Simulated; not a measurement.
# Ge2Zn2S8Li4, PBE: a self-consistent calculation at fixed positions

Program: an electronic-structure code (development build), plane waves with its own PAW datasets. The cell is disordered. It was generated, and needn't be a real material. It carries a charge of +2 e.

## Input

Lengths are in Å, energies in eV and positions fractional. Keys for the starting density, mixing and convergence are left out.

```yaml
crystal:
  lattice:
    - [6.513696, -1.068992, 0.999233]
    - [0.539329, 7.006666, 0.12464]
    - [-1.15712, -0.041059, 7.428915]
  atoms:
    - { symbol: Ge, position: [0.68632, 0.67193, 0.081099] }
    - { symbol: Ge, position: [0.031721, 0.449044, 0.914783] }
    - { symbol: Zn, position: [0.592406, 0.329691, 0.540076] }
    - { symbol: Zn, position: [0.946924, 0.142828, 0.633152] }
    - { symbol: S, position: [0.275325, 0.615067, 0.26373] }
    - { symbol: S, position: [0.425493, 0.904118, 0.927933] }
    - { symbol: S, position: [0.375419, 0.265188, 0.849624] }
    - { symbol: S, position: [0.499598, 0.332547, 0.178358] }
    - { symbol: S, position: [0.216236, 0.457638, 0.584677] }
    - { symbol: S, position: [0.062736, 0.82361, 0.012757] }
    - { symbol: S, position: [0.913159, 0.941796, 0.315034] }
    - { symbol: S, position: [0.14407, 0.818621, 0.576088] }
    - { symbol: Li, position: [0.681747, 0.746329, 0.585681] }
    - { symbol: Li, position: [0.444094, 0.981062, 0.342058] }
    - { symbol: Li, position: [0.786062, 0.103049, 0.994769] }
    - { symbol: Li, position: [0.931668, 0.358738, 0.291919] }
kpoints:
  mp_grid: { grid: [3, 3, 3], shift: [0.0, 0.5, 0.5] }
magnetization:
  spin_polarized: false
scf:
  occupations: { method: fermi_dirac }
  lower_state_search: "off"
hamiltonian:
  pseudopotentials: { kind: paw }
  xc: pbe
total_charge: 2
basis:
  ecutwfc: 420
```

## Result

- Free energy: -23270.5034 eV per cell, -1454.4065 eV per atom (its zero depends on the PAW datasets)
- Energy extrapolated to zero smearing: -23270.3603 eV per cell
- Valence electrons: 110
- k-points at the start of the run: 14
- Spin: not polarised

Electrons near each atom are the smooth valence density's integral over a sphere (radii in Å: Ge 1.40, Zn 1.40, S 1.32, Li 1.40). The spheres may overlap, only waves up to 11 Å⁻¹ are summed, and the values aren't ionic charges.

| Atom | Electrons |
|---|---|
| Ge 1 | 12.38 |
| Ge 2 | 12.38 |
| Zn 3 | 10.84 |
| Zn 4 | 10.84 |
| S 5 | 4.93 |
| S 6 | 4.96 |
| S 7 | 4.93 |
| S 8 | 5.00 |
| S 9 | 4.99 |
| S 10 | 4.98 |
| S 11 | 5.00 |
| S 12 | 4.91 |
| Li 13 | 2.21 |
| Li 14 | 2.32 |
| Li 15 | 2.43 |
| Li 16 | 2.36 |

Long-wave Fourier components of the smooth valence density, as the integral over the cell of the density times exp(-iG·r), in electrons:

| h k l | d, Å | Re | Im |
|---|---|---|---|
| 0 0 1 | 7.519 | 6.02 | 4.45 |
| 0 1 0 | 7.005 | -11.9 | -5.30 |
| 1 0 0 | 6.654 | 7.37 | 4.51 |
| 0 1 1 | 5.125 | 6.81 | 16.9 |
| 0 1 -1 | 5.125 | -23.4 | 14.3 |
| 1 -1 0 | 5.035 | 2.62 | 2.28 |
| 1 0 -1 | 4.986 | -4.90 | -9.52 |
| 1 0 1 | 4.979 | 8.27 | 12.3 |
| 1 1 0 | 4.638 | 4.53 | 3.08 |
| 1 -1 -1 | 4.186 | 4.24 | 8.18 |
| 1 -1 1 | 4.181 | -7.20 | -5.54 |
| 1 1 -1 | 3.949 | -29.0 | -7.22 |
| 1 1 1 | 3.946 | -24.8 | -10.3 |
| 0 0 2 | 3.759 | 18.4 | -12.2 |

This state isn't known to be the ground state.
